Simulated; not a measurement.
# HoK3O8V2, a composed functional: a self-consistent calculation at fixed positions

Program: an electronic-structure code (development build), plane waves with its own PAW datasets. The cell is strained, with displaced atoms. It was generated, and needn't be a real material.

## Input

Lengths are in Å, energies in eV and positions fractional. Keys for the starting density, mixing and convergence are left out.

```yaml
crystal:
  lattice:
    - [5.92983522, -0.04071712, 0.09608773]
    - [-3.0001797, 5.07797674, -0.05861463]
    - [0.12441057, -0.01580392, 7.75702012]
  atoms:
    - { symbol: Ho, position: [0.00484172, 0.01723358, 0.49496909] }
    - { symbol: K, position: [0.66945617, 0.32798299, 0.71025844] }
    - { symbol: K, position: [0.3441594, 0.67639083, 0.29095909] }
    - { symbol: O, position: [0.67646646, 0.32945643, 0.03871268] }
    - { symbol: O, position: [0.33202335, 0.64997963, 0.95600641] }
    - { symbol: V, position: [0.67141565, 0.33703474, 0.25234992] }
    - { symbol: V, position: [0.34073152, 0.68411032, 0.74802772] }
    - { symbol: K, position: [0.00686014, 0.99535061, 0.00411132] }
    - { symbol: O, position: [0.17279827, 0.35875977, 0.68225698] }
    - { symbol: O, position: [0.66596182, 0.82244755, 0.65754045] }
    - { symbol: O, position: [0.1759657, 0.82061837, 0.66108299] }
    - { symbol: O, position: [0.34551489, 0.1663828, 0.33052077] }
    - { symbol: O, position: [0.81824537, 0.62272526, 0.31993031] }
    - { symbol: O, position: [0.83992728, 0.19388291, 0.32316043] }
kpoints:
  mp_grid: { grid: [4, 4, 3], shift: [0.0, 0.0, 0.5] }
magnetization:
  spin_polarized: false
scf:
  occupations: { method: fermi_dirac }
  lower_state_search: "off"
hamiltonian:
  pseudopotentials: { kind: paw }
  xc: { exchange: { b88: 0.6, rpw86: 0.4 }, correlation: lyp }
basis:
  ecutwfc: 420
```

## Result

- Free energy: -26436.0293 eV per cell, -1888.2878 eV per atom (its zero depends on the PAW datasets)
- Energy extrapolated to zero smearing: -26435.7201 eV per cell
- Valence electrons: 122
- k-points at the start of the run: 26
- Spin: not polarised

Electrons near each atom are the smooth valence density's integral over a sphere (radii in Å: Ho 1.40, K 1.40, O 0.95, V 1.40). The spheres may overlap, only waves up to 11 Å⁻¹ are summed, and the values aren't ionic charges.

| Atom | Electrons |
|---|---|
| Ho 1 | 19.10 |
| K 2 | 7.86 |
| K 3 | 7.86 |
| O 4 | 5.71 |
| O 5 | 5.73 |
| V 6 | 15.71 |
| V 7 | 14.90 |
| K 8 | 7.79 |
| O 9 | 5.73 |
| O 10 | 5.73 |
| O 11 | 5.73 |
| O 12 | 5.76 |
| O 13 | 5.93 |
| O 14 | 5.76 |

Long-wave Fourier components of the smooth valence density, as the integral over the cell of the density times exp(-iG·r), in electrons:

| h k l | d, Å | Re | Im |
|---|---|---|---|
| 0 0 1 | 7.754 | -20.8 | -1.07 |
| 1 -1 0 | 5.145 | 2.96 | 0.76 |
| 1 0 0 | 5.083 | 5.45 | 0.12 |
| 0 1 0 | 5.057 | 4.12 | -1.86 |
| 1 -1 1 | 4.347 | -32.5 | -1.50 |
| 1 0 1 | 4.302 | 3.44 | -0.49 |
| 0 1 -1 | 4.243 | 3.08 | 0.53 |
| 1 -1 -1 | 4.229 | 3.78 | -0.63 |
| 0 1 1 | 4.229 | -33.5 | 1.24 |
| 1 0 -1 | 4.202 | -32.1 | 1.27 |
| 0 0 2 | 3.877 | -15.9 | 0.26 |
| 1 -1 2 | 3.142 | 26.8 | 1.54 |
| 1 0 2 | 3.122 | 27.5 | -1.03 |
| 0 1 -2 | 3.083 | 25.0 | -0.10 |

A later search on this cell and these settings reached a state 1.2 meV per atom lower, so the state above isn't the ground state. Spin polarisation was switched off, and a magnetic state may lie much lower.
